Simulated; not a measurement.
# Cs2Cl6Re, r2SCAN: a self-consistent calculation at fixed positions

Program: an electronic-structure code (development build), plane waves with its own PAW datasets. The cell matches entry 1539495 of the Crystallography Open Database, at 1.008 times its volume per atom.

## Input

Lengths are in Å, energies in eV and positions fractional. Keys for the starting density, mixing and convergence are left out.

```yaml
crystal:
  lattice:
    - [0.0, 5.140327, 5.140327]
    - [5.140327, 0.0, 5.140327]
    - [5.140327, 5.140327, 0.0]
  atoms:
    - { symbol: Cs, position: [0.25, 0.25, 0.25] }
    - { symbol: Cs, position: [0.75, 0.75, 0.75] }
    - { symbol: Cl, position: [0.7698, 0.2302, 0.2302] }
    - { symbol: Cl, position: [0.2302, 0.7698, 0.2302] }
    - { symbol: Cl, position: [0.2302, 0.7698, 0.7698] }
    - { symbol: Cl, position: [0.7698, 0.2302, 0.7698] }
    - { symbol: Cl, position: [0.2302, 0.2302, 0.7698] }
    - { symbol: Cl, position: [0.7698, 0.7698, 0.2302] }
    - { symbol: Re, position: [0.0, 0.0, 0.0] }
kpoints:
  mp_grid: { grid: [3, 3, 3], shift: [0.0, 0.0, 0.0] }
magnetization:
  spin_polarized: false
scf:
  occupations: { method: gaussian, width: 0.0146 }
  lower_state_search: "off"
hamiltonian:
  pseudopotentials: { kind: paw }
  xc: r2scan
basis:
  ecutwfc: 500
```

## Result

- Free energy: -28767.1603 eV per cell, -3196.3511 eV per atom (its zero depends on the PAW datasets)
- Energy extrapolated to zero smearing: -28767.1583 eV per cell
- Valence electrons: 75
- k-points at the start of the run: 4
- Spin: not polarised

Electrons near each atom are the smooth valence density's integral over a sphere (radii in Å: Cs 1.40, Cl 1.28, Re 1.40). The spheres may overlap, only waves up to 11 Å⁻¹ are summed, and the values aren't ionic charges.

| Atom | Electrons |
|---|---|
| Cs 1 | 6.68 |
| Cs 2 | 6.68 |
| Cl 3 | 6.26 |
| Cl 4 | 6.26 |
| Cl 5 | 6.26 |
| Cl 6 | 6.26 |
| Cl 7 | 6.26 |
| Cl 8 | 6.26 |
| Re 9 | 13.59 |

Long-wave Fourier components of the smooth valence density, as its integral over the cell times exp(-iG·r), in electrons:

| h k l | d, Å | Re | Im |
|---|---|---|---|
| 0 0 1 | 5.936 | 16.9 | 0.00 |
| 0 1 0 | 5.936 | 16.9 | 0.00 |
| 1 0 0 | 5.936 | 16.9 | 0.00 |
| 1 1 1 | 5.936 | 16.9 | 0.00 |
| 0 1 1 | 5.140 | 11.4 | 0.00 |
| 1 0 1 | 5.140 | 11.4 | 0.00 |
| 1 1 0 | 5.140 | 11.4 | 0.00 |
| 1 2 1 | 3.635 | 9.56 | 0.00 |
| 2 1 1 | 3.635 | 9.56 | 0.00 |
| 0 1 -1 | 3.635 | 9.56 | 0.00 |
| 1 0 -1 | 3.635 | 9.56 | 0.00 |
| 1 1 2 | 3.635 | 9.56 | 0.00 |
| 1 -1 0 | 3.635 | 9.56 | 0.00 |
| 0 1 2 | 3.100 | 7.50 | 0.00 |

This state isn't known to be the ground state.
